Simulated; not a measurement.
# Pb3Te4, HSE06: a self-consistent calculation at fixed positions

Program: an electronic-structure code (development build), plane waves with its own PAW datasets. The cell is a crystal's, with a point defect. It was generated, and needn't be a real material.

## Input

Lengths are in Å, energies in eV and positions fractional. Keys for the starting density, mixing and convergence are left out.

```yaml
crystal:
  lattice:
    - [-2.999272, -0.033736, 3.014667]
    - [2.977518, -6.032381, 3.060387]
    - [3.053797, 6.041187, 3.00172]
  atoms:
    - { symbol: Pb, position: [0.990122, 0.496481, 0.478184] }
    - { symbol: Pb, position: [0.600159, 0.98172, 0.528794] }
    - { symbol: Pb, position: [0.543829, 0.521136, 0.022325] }
    - { symbol: Te, position: [0.034129, 0.242671, 0.785919] }
    - { symbol: Te, position: [0.941673, 0.708301, 0.267395] }
    - { symbol: Te, position: [0.519129, 0.323141, 0.302269] }
    - { symbol: Te, position: [0.511547, 0.766217, 0.77299] }
kpoints:
  mp_grid: { grid: [3, 2, 2], shift: [0, 0, 0] }
magnetization:
  spin_polarized: false
scf:
  occupations: { method: cold, width: 0.0936 }
hamiltonian:
  pseudopotentials: { kind: paw }
  xc: hse06
basis:
  ecutwfc: 420
```

## Result

The hybrid ran on the mesh above. Its free energy and density were then corrected to a 4×3×3 mesh, by adding the change that a PBE run showed between the two meshes.

- Free energy: -63664.1201 eV per cell, -9094.8743 eV per atom (its zero depends on the PAW datasets)
- Valence electrons: 106
- k-points at the start of the run: 8
- Spin: not polarised

Electrons near each atom are the smooth valence density's integral over a sphere (radii in Å: Pb 1.40, Te 1.40). The spheres may overlap, only waves up to 11 Å⁻¹ are summed, and the values aren't ionic charges.

| Atom | Electrons |
|---|---|
| Pb 1 | 12.32 |
| Pb 2 | 12.09 |
| Pb 3 | 12.17 |
| Te 4 | 14.12 |
| Te 5 | 14.48 |
| Te 6 | 14.36 |
| Te 7 | 14.13 |

Long-wave Fourier components of the smooth valence density, as its integral over the cell times exp(-iG·r), in electrons:

| h k l | d, Å | Re | Im |
|---|---|---|---|
| 0 0 1 | 6.985 | -12.8 | -0.68 |
| 0 1 0 | 6.971 | -19.9 | 3.65 |
| 0 1 -1 | 6.036 | -9.77 | -14.7 |
| 0 1 1 | 4.276 | -6.02 | 15.9 |
| 1 0 0 | 4.252 | -8.62 | 13.1 |
| 1 1 0 | 3.652 | -12.6 | -3.45 |
| 0 1 -2 | 3.644 | -9.68 | 4.75 |
| 1 0 -1 | 3.640 | -13.0 | -3.07 |
| 0 2 -1 | 3.638 | -10.5 | -0.34 |
| 1 0 1 | 3.624 | -0.83 | -5.98 |
| 1 -1 0 | 3.609 | 0.63 | 4.62 |
| 1 1 -1 | 3.502 | -14.3 | -10.3 |
| 0 0 2 | 3.493 | -13.9 | 13.3 |
| 0 2 0 | 3.486 | -11.2 | 4.29 |

This state isn't known to be the ground state.
